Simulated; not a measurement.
# AlAu2Sc, a composed functional: a self-consistent calculation at fixed positions

Program: an electronic-structure code (development build), plane waves with its own PAW datasets. The cell is a known structure type with other elements put in, then strained and with its atoms displaced. It was generated, and needn't be a real material.

## Input

Lengths are in Å, energies in eV and positions fractional. Keys for the starting density, mixing and convergence are left out.

```yaml
crystal:
  lattice:
    - [-0.0578, 3.244283, 3.284285]
    - [3.197949, -0.071779, 3.298264]
    - [3.111334, 3.171647, 0.014836]
  atoms:
    - { symbol: Al, position: [0.118608, 0.931688, 0.010553] }
    - { symbol: Au, position: [0.257352, 0.29444, 0.200088] }
    - { symbol: Au, position: [0.705895, 0.751411, 0.73258] }
    - { symbol: Sc, position: [0.478618, 0.517164, 0.46945] }
kpoints:
  mp_grid: { grid: [3, 3, 3], shift: [0, 0, 0] }
magnetization:
  spin_polarized: false
scf:
  occupations: { method: fermi_dirac, width: 0.0197 }
hamiltonian:
  pseudopotentials: { kind: paw }
  xc:
    exchange: pbe
    correlation: pbe
    exx: { coeff: 0.162, omega: 0.186 }
basis:
  ecutwfc: 420
```

## Result

The hybrid ran on the mesh above. Its free energy and density were then corrected to a 5×5×5 mesh, by adding the change that a PBE run showed between the two meshes.

- Free energy: -28977.4361 eV per cell, -7244.3590 eV per atom (its zero depends on the PAW datasets)
- Valence electrons: 52
- k-points at the start of the run: 14
- Spin: not polarised

Electrons near each atom are the smooth valence density's integral over a sphere (radii in Å: Al 1.40, Au 1.40, Sc 1.40). The spheres may overlap, only waves up to 11 Å⁻¹ are summed, and the values aren't ionic charges.

| Atom | Electrons |
|---|---|
| Al 1 | 2.57 |
| Au 2 | 18.12 |
| Au 3 | 18.16 |
| Sc 4 | 9.78 |

Long-wave Fourier components of the smooth valence density, as the integral over the cell of the density times exp(-iG·r), in electrons:

| h k l | d, Å | Re | Im |
|---|---|---|---|
| 0 1 0 | 3.804 | -10.2 | 1.82 |
| 1 0 0 | 3.782 | -11.2 | -2.28 |
| 1 1 1 | 3.691 | -1.06 | -1.03 |
| 0 0 1 | 3.668 | -3.50 | -0.90 |
| 1 1 0 | 3.284 | -16.7 | 0.63 |
| 1 0 1 | 3.241 | -16.9 | -6.43 |
| 0 1 1 | 3.181 | -17.4 | -0.84 |
| 1 -1 0 | 2.323 | 21.7 | 5.75 |
| 2 1 1 | 2.308 | 20.1 | 6.50 |
| 0 1 -1 | 2.306 | 20.4 | -7.31 |
| 1 2 1 | 2.295 | 21.1 | 1.16 |
| 1 0 -1 | 2.275 | 21.1 | -1.81 |
| 1 1 2 | 2.221 | 19.3 | 8.13 |
| 1 2 0 | 1.985 | 1.63 | -0.70 |

This state isn't known to be the ground state.
